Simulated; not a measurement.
# B2YOs3, HSE06: a self-consistent calculation at fixed positions

Program: an electronic-structure code (development build), plane waves with its own PAW datasets. The cell is a known structure type with other elements put in, then strained and with its atoms displaced. It was generated, and needn't be a real material.

## Input

Lengths are in Å, energies in eV and positions fractional. Keys for the starting density, mixing and convergence are left out.

```yaml
crystal:
  lattice:
    - [2.718605, 4.709488, -0.01941]
    - [2.713299, -4.706421, 0.002338]
    - [0.030289, 0.007183, -3.130047]
  atoms:
    - { symbol: B, position: [0.351696, 0.675799, 0.950443] }
    - { symbol: B, position: [0.637832, 0.285099, 0.958987] }
    - { symbol: "Y", position: [0.998507, 0.024373, 0.143239] }
    - { symbol: Os, position: [0.475795, 0.999067, 0.505548] }
    - { symbol: Os, position: [0.994729, 0.449215, 0.449109] }
    - { symbol: Os, position: [0.421164, 0.464278, 0.47905] }
kpoints:
  mp_grid: { grid: [2, 2, 4], shift: [0, 0, 0] }
magnetization:
  spin_polarized: false
scf:
  occupations: { method: fermi_dirac, width: 0.1087 }
hamiltonian:
  pseudopotentials: { kind: paw }
  xc: hse06
basis:
  ecutwfc: 420
```

## Result

The hybrid ran on the mesh above. Its free energy and density were then corrected to a 4×4×6 mesh, by adding the change that a PBE run showed between the two meshes.

- Free energy: -38319.8248 eV per cell, -6386.6375 eV per atom (its zero depends on the PAW datasets)
- Valence electrons: 65
- k-points at the start of the run: 12
- Spin: not polarised

Electrons near each atom are the smooth valence density's integral over a sphere (radii in Å: B 1.15, Y 1.40, Os 1.40). The spheres may overlap, only waves up to 11 Å⁻¹ are summed, and the values aren't ionic charges.

| Atom | Electrons |
|---|---|
| B 1 | 3.43 |
| B 2 | 3.25 |
| Y 3 | 9.27 |
| Os 4 | 15.50 |
| Os 5 | 15.44 |
| Os 6 | 15.56 |

Long-wave Fourier components of the smooth valence density, as its integral over the cell times exp(-iG·r), in electrons:

| h k l | d, Å | Re | Im |
|---|---|---|---|
| 1 -1 0 | 4.708 | -6.97 | 6.58 |
| 1 0 0 | 4.707 | -5.79 | -7.50 |
| 0 1 0 | 4.703 | -5.31 | -8.10 |
| 0 0 1 | 3.130 | -21.6 | -7.44 |
| 2 -1 0 | 2.719 | 0.74 | -0.67 |
| 1 -2 0 | 2.716 | -3.13 | -5.25 |
| 1 1 0 | 2.716 | -3.02 | 0.87 |
| 1 0 1 | 2.623 | 8.27 | -1.17 |
| 0 1 1 | 2.616 | 7.11 | 3.47 |
| 1 -1 1 | 2.612 | 10.5 | -5.27 |
| 1 -1 -1 | 2.601 | 7.34 | 0.20 |
| 0 1 -1 | 2.595 | 10.3 | 3.56 |
| 1 0 -1 | 2.590 | 8.71 | 10.3 |
| 2 -2 0 | 2.354 | 20.4 | 3.19 |

This state isn't known to be the ground state.
